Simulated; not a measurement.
# Tl2Na2, a composed functional: a self-consistent calculation at fixed positions

Program: an electronic-structure code (development build), plane waves with its own PAW datasets. The cell is strained, with displaced atoms. It was generated, and needn't be a real material.

## Input

Lengths are in Å, energies in eV and positions fractional. Keys for the starting density, mixing and convergence are left out.

```yaml
crystal:
  lattice:
    - [0.013185, 3.671626, 3.641271]
    - [3.658923, 7.6e-05, 3.654381]
    - [3.641169, 3.666981, 0.01783]
  atoms:
    - { symbol: Tl, position: [0.520657, 0.505975, 0.494423] }
    - { symbol: Tl, position: [0.764422, 0.754485, 0.740567] }
    - { symbol: Na, position: [0.986609, 0.98228, 0.005391] }
    - { symbol: Na, position: [0.251407, 0.273669, 0.248548] }
kpoints:
  mp_grid: { grid: [4, 4, 4], shift: [0.0, 0.0, 0.0] }
magnetization:
  spin_polarized: false
scf:
  occupations: { method: fermi_dirac, width: 0.0851 }
  lower_state_search: "off"
hamiltonian:
  pseudopotentials: { kind: paw }
  xc:
    exchange: { pbe: { weight: 1.0, kappa: 0.801, mu: 0.1553 } }
    correlation: lda
basis:
  ecutwfc: 420
```

## Result

- Free energy: -25841.9610 eV per cell, -6460.4903 eV per atom (its zero depends on the PAW datasets)
- Energy extrapolated to zero smearing: -25841.9409 eV per cell
- Valence electrons: 44
- k-points at the start of the run: 36
- Spin: not polarised

Electrons near each atom are the smooth valence density's integral over a sphere (radii in Å: Tl 1.40, Na 1.40). The spheres may overlap, only waves up to 11 Å⁻¹ are summed, and the values aren't ionic charges.

| Atom | Electrons |
|---|---|
| Tl 1 | 11.38 |
| Tl 2 | 11.38 |
| Na 3 | 8.31 |
| Na 4 | 8.30 |

Long-wave Fourier components of the smooth valence density, as its integral over the cell times exp(-iG·r), in electrons:

| h k l | d, Å | Re | Im |
|---|---|---|---|
| 1 1 1 | 4.227 | -1.32 | 0.52 |
| 0 1 0 | 4.227 | -2.74 | 3.11 |
| 1 0 0 | 4.207 | -1.01 | 3.63 |
| 0 0 1 | 4.200 | -2.31 | 1.23 |
| 1 0 1 | 3.669 | -0.04 | -0.17 |
| 0 1 1 | 3.643 | 0.05 | 1.27 |
| 1 1 0 | 3.639 | -0.11 | 2.11 |
| 1 -1 0 | 2.587 | 23.8 | -0.19 |
| 1 2 1 | 2.586 | 23.3 | -1.61 |
| 2 1 1 | 2.585 | 23.4 | -1.80 |
| 1 1 2 | 2.584 | 23.7 | -0.63 |
| 0 1 -1 | 2.582 | 23.7 | -0.99 |
| 1 0 -1 | 2.564 | 23.5 | -1.16 |
| 2 1 2 | 2.211 | 0.77 | 1.04 |

This state isn't known to be the ground state.
